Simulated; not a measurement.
# Al2LuSn2, PBE: a self-consistent calculation at fixed positions

Program: an electronic-structure code (development build), plane waves with its own PAW datasets. The cell is a known structure type with other elements put in, then strained and with its atoms displaced. It was generated, and needn't be a real material.

## Input

Lengths are in Å, energies in eV and positions fractional. Keys for the starting density, mixing and convergence are left out.

```yaml
crystal:
  lattice:
    - [4.428468, 0.018985, 0.014964]
    - [-2.197792, 3.78458, -0.038338]
    - [0.023794, -0.056657, 7.037107]
  atoms:
    - { symbol: Al, position: [0.347194, 0.679615, 0.646307] }
    - { symbol: Al, position: [0.694619, 0.368234, 0.348182] }
    - { symbol: Lu, position: [0.009815, 0.039064, 0.994924] }
    - { symbol: Sn, position: [0.254166, 0.589032, 0.243811] }
    - { symbol: Sn, position: [0.672188, 0.309365, 0.782682] }
kpoints:
  mp_grid: { grid: [5, 5, 3], shift: [0.5, 0.0, 0.5] }
magnetization:
  spin_polarized: false
scf:
  occupations: { method: fermi_dirac }
  lower_state_search: "off"
hamiltonian:
  pseudopotentials: { kind: paw }
  xc: pbe
basis:
  ecutwfc: 420
```

## Result

- Free energy: -27854.7605 eV per cell, -5570.9521 eV per atom (its zero depends on the PAW datasets)
- Energy extrapolated to zero smearing: -27854.7210 eV per cell
- Valence electrons: 59
- k-points at the start of the run: 38
- Spin: not polarised

Electrons near each atom are the smooth valence density's integral over a sphere (radii in Å: Al 1.40, Lu 1.40, Sn 1.40). The spheres may overlap, only waves up to 11 Å⁻¹ are summed, and the values aren't ionic charges.

| Atom | Electrons |
|---|---|
| Al 1 | 1.99 |
| Al 2 | 2.15 |
| Lu 3 | 22.96 |
| Sn 4 | 12.64 |
| Sn 5 | 12.55 |

Long-wave Fourier components of the smooth valence density, as its integral over the cell times exp(-iG·r), in electrons:

| h k l | d, Å | Re | Im |
|---|---|---|---|
| 0 0 1 | 7.036 | 23.3 | 0.43 |
| 1 0 0 | 3.839 | 13.6 | -2.24 |
| 1 -1 0 | 3.810 | 6.65 | 4.54 |
| 0 1 0 | 3.794 | 5.76 | -8.50 |
| 0 0 2 | 3.518 | 0.30 | 4.18 |
| 1 0 -1 | 3.373 | 33.4 | 3.59 |
| 1 -1 1 | 3.370 | 30.2 | 1.67 |
| 1 0 1 | 3.367 | 2.04 | -3.38 |
| 0 1 -1 | 3.362 | 5.06 | -11.2 |
| 1 -1 -1 | 3.331 | 3.68 | 2.83 |
| 0 1 1 | 3.317 | 29.0 | -0.94 |
| 1 -1 2 | 2.603 | 26.0 | 1.09 |
| 0 1 -2 | 2.601 | 20.2 | -1.83 |
| 1 0 -2 | 2.597 | 22.1 | 0.59 |

This state isn't known to be the ground state.
